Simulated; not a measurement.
# Te4K4Na4, PBE: a self-consistent calculation at fixed positions

Program: an electronic-structure code (development build), plane waves with its own PAW datasets. The cell is strained, with displaced atoms. It was generated, and needn't be a real material.

## Input

Lengths are in Å, energies in eV and positions fractional. Keys for the starting density, mixing and convergence are left out.

```yaml
crystal:
  lattice:
    - [8.421496, -0.07333, 0.021643]
    - [-0.044182, 5.012301, -0.011112]
    - [0.023532, -0.020052, 8.936068]
  atoms:
    - { symbol: Te, position: [0.293118, 0.240883, 0.887206] }
    - { symbol: Te, position: [0.215575, 0.754983, 0.391176] }
    - { symbol: Te, position: [0.788944, 0.24273, 0.606256] }
    - { symbol: Te, position: [0.719558, 0.747358, 0.11741] }
    - { symbol: K, position: [0.009238, 0.250035, 0.182836] }
    - { symbol: K, position: [0.491524, 0.746332, 0.686863] }
    - { symbol: K, position: [0.515829, 0.245522, 0.311008] }
    - { symbol: K, position: [0.987369, 0.753195, 0.813807] }
    - { symbol: Na, position: [0.140939, 0.246054, 0.569255] }
    - { symbol: Na, position: [0.348831, 0.747295, 0.074112] }
    - { symbol: Na, position: [0.647018, 0.251725, 0.919598] }
    - { symbol: Na, position: [0.84851, 0.755466, 0.42049] }
kpoints:
  mp_grid: { grid: [2, 4, 2], shift: [0.5, 0.5, 0.5] }
magnetization:
  spin_polarized: false
scf:
  occupations: { method: fermi_dirac }
  lower_state_search: "off"
hamiltonian:
  pseudopotentials: { kind: paw }
  xc: pbe
basis:
  ecutwfc: 420
```

## Result

- Free energy: -40028.4383 eV per cell, -3335.7032 eV per atom (its zero depends on the PAW datasets)
- Energy extrapolated to zero smearing: -40028.4383 eV per cell
- Valence electrons: 136
- k-points at the start of the run: 8
- Spin: not polarised

Electrons near each atom are the smooth valence density's integral over a sphere (radii in Å: Te 1.40, K 1.40, Na 1.40). The spheres may overlap, only waves up to 11 Å⁻¹ are summed, and the values aren't ionic charges.

| Atom | Electrons |
|---|---|
| Te 1 | 14.20 |
| Te 2 | 14.20 |
| Te 3 | 14.21 |
| Te 4 | 14.21 |
| K 5 | 7.84 |
| K 6 | 7.85 |
| K 7 | 7.85 |
| K 8 | 7.84 |
| Na 9 | 8.33 |
| Na 10 | 8.31 |
| Na 11 | 8.31 |
| Na 12 | 8.34 |

Long-wave Fourier components of the smooth valence density, as the integral over the cell of the density times exp(-iG·r), in electrons:

| h k l | d, Å | Re | Im |
|---|---|---|---|
| 0 0 1 | 8.936 | -0.75 | -0.69 |
| 1 0 0 | 8.420 | 0.24 | 0.92 |
| 1 0 1 | 6.144 | -14.7 | -1.26 |
| 1 0 -1 | 6.113 | -16.3 | 0.19 |
| 0 1 0 | 5.012 | 1.98 | 0.02 |
| 0 0 2 | 4.468 | 7.62 | 0.59 |
| 0 1 -1 | 4.379 | -22.4 | -0.45 |
| 0 1 1 | 4.363 | 20.6 | 0.54 |
| 1 -1 0 | 4.340 | 0.26 | -0.91 |
| 1 1 0 | 4.274 | 0.84 | -0.23 |
| 2 0 0 | 4.210 | -26.3 | 1.66 |
| 1 0 2 | 3.955 | 25.6 | -3.00 |
| 1 0 -2 | 3.938 | -23.0 | 0.04 |
| 1 -1 1 | 3.914 | 14.2 | -2.44 |

This state isn't known to be the ground state.
